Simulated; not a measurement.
# Tb4Co4, r2SCAN: a self-consistent calculation at fixed positions

Program: an electronic-structure code (development build), plane waves with its own PAW datasets. The system is an isolated atom, molecule or cluster in a periodic box.

## Input

Lengths are in Å, energies in eV and positions fractional. Keys for the starting density, mixing and convergence are left out.

```yaml
crystal:
  lattice:
    - [17.296944, 0.0, 0.0]
    - [0.0, 15.917825, 0.0]
    - [0.0, 0.0, 16.08244]
  atoms:
    - { symbol: Tb, position: [0.50026453, 0.502393938, 0.476023445] }
    - { symbol: Co, position: [0.327148661, 0.503083656, 0.459361122] }
    - { symbol: Co, position: [0.444227797, 0.355576383, 0.57847275] }
    - { symbol: Co, position: [0.560137369, 0.644507213, 0.370006885] }
    - { symbol: Co, position: [0.672851339, 0.498011654, 0.489987902] }
    - { symbol: Tb, position: [0.615739744, 0.355492787, 0.592966951] }
    - { symbol: Tb, position: [0.382988486, 0.644466831, 0.351854078] }
    - { symbol: Tb, position: [0.486664676, 0.638206091, 0.648145922] }
kpoints:
  mp_grid: { grid: [1, 1, 1], shift: [0.0, 0.0, 0.0] }
magnetization:
  spin_polarized: false
scf:
  occupations: { method: fermi_dirac, width: 0.0839 }
hamiltonian:
  pseudopotentials: { kind: paw }
  xc: r2scan
basis:
  ecutwfc: 500
```

## Result

- Free energy: -60306.8907 eV per cell, -7538.3613 eV per atom (its zero depends on the PAW datasets)
- Energy extrapolated to zero smearing: -60306.3273 eV per cell
- Valence electrons: 144
- k-points at the start of the run: 1
- Spin: not polarised

Electrons near each atom are the smooth valence density's integral over a sphere (radii in Å: Tb 1.40, Co 1.39). The spheres may overlap, only waves up to 11 Å⁻¹ are summed, and the values aren't ionic charges.

| Atom | Electrons |
|---|---|
| Tb 1 | 16.72 |
| Co 2 | 16.02 |
| Co 3 | 16.03 |
| Co 4 | 16.01 |
| Co 5 | 16.03 |
| Tb 6 | 16.73 |
| Tb 7 | 16.73 |
| Tb 8 | 16.66 |

Long-wave Fourier components of the smooth valence density, as its integral over the cell times exp(-iG·r), in electrons:

| h k l | d, Å | Re | Im |
|---|---|---|---|
| 1 0 0 | 17.297 | -112 | -1.19 |
| 0 0 1 | 16.082 | -115 | -2.26 |
| 0 1 0 | 15.918 | -108 | 14.5 |
| 1 0 1 | 11.778 | 77.4 | -3.52 |
| 1 0 -1 | 11.778 | 98.4 | 0.56 |
| 1 1 0 | 11.713 | 92.3 | -13.1 |
| 1 -1 0 | 11.713 | 70.3 | 14.6 |
| 0 1 1 | 11.313 | 114 | 1.33 |
| 0 1 -1 | 11.313 | 65.9 | -6.77 |
| 1 1 1 | 9.468 | -83.8 | 3.92 |
| 1 1 -1 | 9.468 | -62.8 | 4.94 |
| 1 -1 1 | 9.468 | -33.6 | -2.46 |
| 1 -1 -1 | 9.468 | -84.3 | -2.15 |
| 2 0 0 | 8.649 | 44.9 | 2.20 |

This state isn't known to be the ground state.
